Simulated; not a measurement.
# Sb4Nb5, a composed functional: a self-consistent calculation at fixed positions

Program: an electronic-structure code (development build), plane waves with its own PAW datasets. The cell is strained, with displaced atoms. It was generated, and needn't be a real material.

## Input

Lengths are in Å, energies in eV and positions fractional. Keys for the starting density, mixing and convergence are left out.

```yaml
crystal:
  lattice:
    - [0.000566, -5.8e-05, 3.646421]
    - [5.270641, -5.261648, 1.824116]
    - [5.321557, 5.31313, -1.822475]
  atoms:
    - { symbol: Sb, position: [0.276875, 0.771457, 0.332188] }
    - { symbol: Sb, position: [0.097284, 0.684973, 0.7908] }
    - { symbol: Sb, position: [0.697063, 0.224373, 0.651001] }
    - { symbol: Sb, position: [0.929622, 0.344052, 0.22099] }
    - { symbol: Nb, position: [0.42862, 0.915927, 0.71531] }
    - { symbol: Nb, position: [0.325974, 0.284878, 0.933698] }
    - { symbol: Nb, position: [0.647566, 0.063121, 0.312945] }
    - { symbol: Nb, position: [0.704201, 0.706197, 0.061684] }
    - { symbol: Nb, position: [0.00309, 0.97235, 0.989752] }
kpoints:
  mp_grid: { grid: [5, 3, 3], shift: [0.0, 0.5, 0.5] }
magnetization:
  spin_polarized: false
scf:
  occupations: { method: fermi_dirac }
  lower_state_search: "off"
hamiltonian:
  pseudopotentials: { kind: paw }
  xc: { exchange: { rpw86: 0.44, slater: 0.56 }, correlation: pbe }
basis:
  ecutwfc: 420
```

## Result

- Free energy: -47979.4822 eV per cell, -5331.0536 eV per atom (its zero depends on the PAW datasets)
- Energy extrapolated to zero smearing: -47979.3980 eV per cell
- Valence electrons: 125
- k-points at the start of the run: 23
- Spin: not polarised

Electrons near each atom are the smooth valence density's integral over a sphere (radii in Å: Sb 1.40, Nb 1.40). The spheres may overlap, only waves up to 11 Å⁻¹ are summed, and the values aren't ionic charges.

| Atom | Electrons |
|---|---|
| Sb 1 | 13.30 |
| Sb 2 | 13.58 |
| Sb 3 | 13.22 |
| Sb 4 | 13.23 |
| Nb 5 | 11.54 |
| Nb 6 | 11.23 |
| Nb 7 | 11.25 |
| Nb 8 | 11.51 |
| Nb 9 | 11.62 |

Long-wave Fourier components of the smooth valence density, as its integral over the cell times exp(-iG·r), in electrons:

| h k l | d, Å | Re | Im |
|---|---|---|---|
| 0 0 1 | 7.520 | 17.2 | 0.71 |
| 0 1 0 | 7.447 | 17.4 | 4.46 |
| 0 1 1 | 5.296 | -5.99 | 7.20 |
| 0 1 -1 | 5.287 | -2.85 | 1.36 |
| 0 0 2 | 3.760 | -21.1 | 4.34 |
| 0 2 0 | 3.724 | -27.8 | 4.90 |
| 1 1 0 | 3.448 | 7.50 | 4.77 |
| 1 0 -1 | 3.447 | 3.85 | 2.31 |
| 1 1 -1 | 3.447 | 4.01 | -0.45 |
| 1 0 0 | 3.447 | 2.42 | 1.47 |
| 0 1 2 | 3.359 | -9.15 | 1.21 |
| 0 1 -2 | 3.354 | 11.7 | -5.07 |
| 0 2 1 | 3.339 | 5.58 | -0.33 |
| 0 2 -1 | 3.335 | -6.29 | 6.15 |

This state isn't known to be the ground state.
